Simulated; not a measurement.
# Na3HgTi2, PBE +U: a self-consistent calculation at fixed positions

Program: an electronic-structure code (development build), plane waves with its own PAW datasets. The cell is a crystal's, with a point defect. It was generated, and needn't be a real material.

## Input

Lengths are in Å, energies in eV and positions fractional. Keys for the starting density, mixing and convergence are left out.

```yaml
crystal:
  lattice:
    - [4.976786, 0.153462, 0.017382]
    - [-2.355491, 4.178416, 0.097721]
    - [-0.05916, -2.628642, 8.22967]
  atoms:
    - { symbol: Na, position: [0.219852, 0.423679, 0.63066] }
    - { symbol: Na, position: [0.790949, 0.565614, 0.37895] }
    - { symbol: Hg, position: [0.008529, 0.014954, 0.000512] }
    - { symbol: Ti, position: [0.119698, 0.185128, 0.296229] }
    - { symbol: Ti, position: [0.889921, 0.819104, 0.721481] }
    - { symbol: Na, position: [0.413217, 0.814626, 0.213026] }
kpoints:
  mp_grid: { grid: [4, 5, 2], shift: [0.5, 0.0, 0.0] }
magnetization:
  spin_polarized: false
scf:
  occupations: { method: fermi_dirac, width: 0.0111 }
  lower_state_search: "off"
hamiltonian:
  pseudopotentials: { kind: paw }
  xc: pbe
  hubbard:
    projectors: all-electron-ortho-atomic
    sites: [{ species: Ti, l: d, u: 5.88, j: 0.43 }]
basis:
  ecutwfc: 420
```

## Result

- Free energy: -23255.8227 eV per cell, -3875.9705 eV per atom (its zero depends on the PAW datasets)
- Energy extrapolated to zero smearing: -23255.8219 eV per cell
- Valence electrons: 71
- k-points at the start of the run: 20
- Spin: not polarised

Electrons near each atom are the smooth valence density's integral over a sphere (radii in Å: Na 1.40, Hg 1.40, Ti 1.40). The spheres may overlap, only waves up to 11 Å⁻¹ are summed, and the values aren't ionic charges.

| Atom | Electrons |
|---|---|
| Na 1 | 8.43 |
| Na 2 | 8.45 |
| Hg 3 | 18.81 |
| Ti 4 | 10.90 |
| Ti 5 | 10.81 |
| Na 6 | 8.38 |

Eigenvalues of the Hubbard occupation matrices (for one spin):

- Ti 4 3d: 0.01 0.02 0.03 0.62 0.89
- Ti 5 3d: 0.01 0.02 0.04 0.40 0.94

Long-wave Fourier components of the smooth valence density, as its integral over the cell times exp(-iG·r), in electrons:

| h k l | d, Å | Re | Im |
|---|---|---|---|
| 0 0 1 | 8.293 | 3.58 | -7.74 |
| 1 0 0 | 4.364 | 26.4 | -5.28 |
| 0 1 -1 | 4.151 | 28.4 | 3.94 |
| 0 0 2 | 4.146 | -7.10 | -1.55 |
| 1 -1 0 | 4.134 | 28.8 | 4.37 |
| 1 0 -1 | 4.117 | 13.4 | -7.45 |
| 0 1 0 | 4.080 | 12.1 | 4.66 |
| 1 -1 1 | 3.936 | 8.82 | 8.15 |
| 1 0 1 | 3.649 | 3.28 | 4.98 |
| 1 -1 -1 | 3.502 | 6.29 | -4.69 |
| 0 1 -2 | 3.428 | 2.22 | -6.33 |
| 0 1 1 | 3.312 | 17.8 | -1.41 |
| 1 0 -2 | 3.252 | 18.4 | -0.83 |
| 1 -1 2 | 3.168 | 17.6 | -0.33 |

A later search on this cell and these settings reached a lower state, so the state above isn't the ground state.
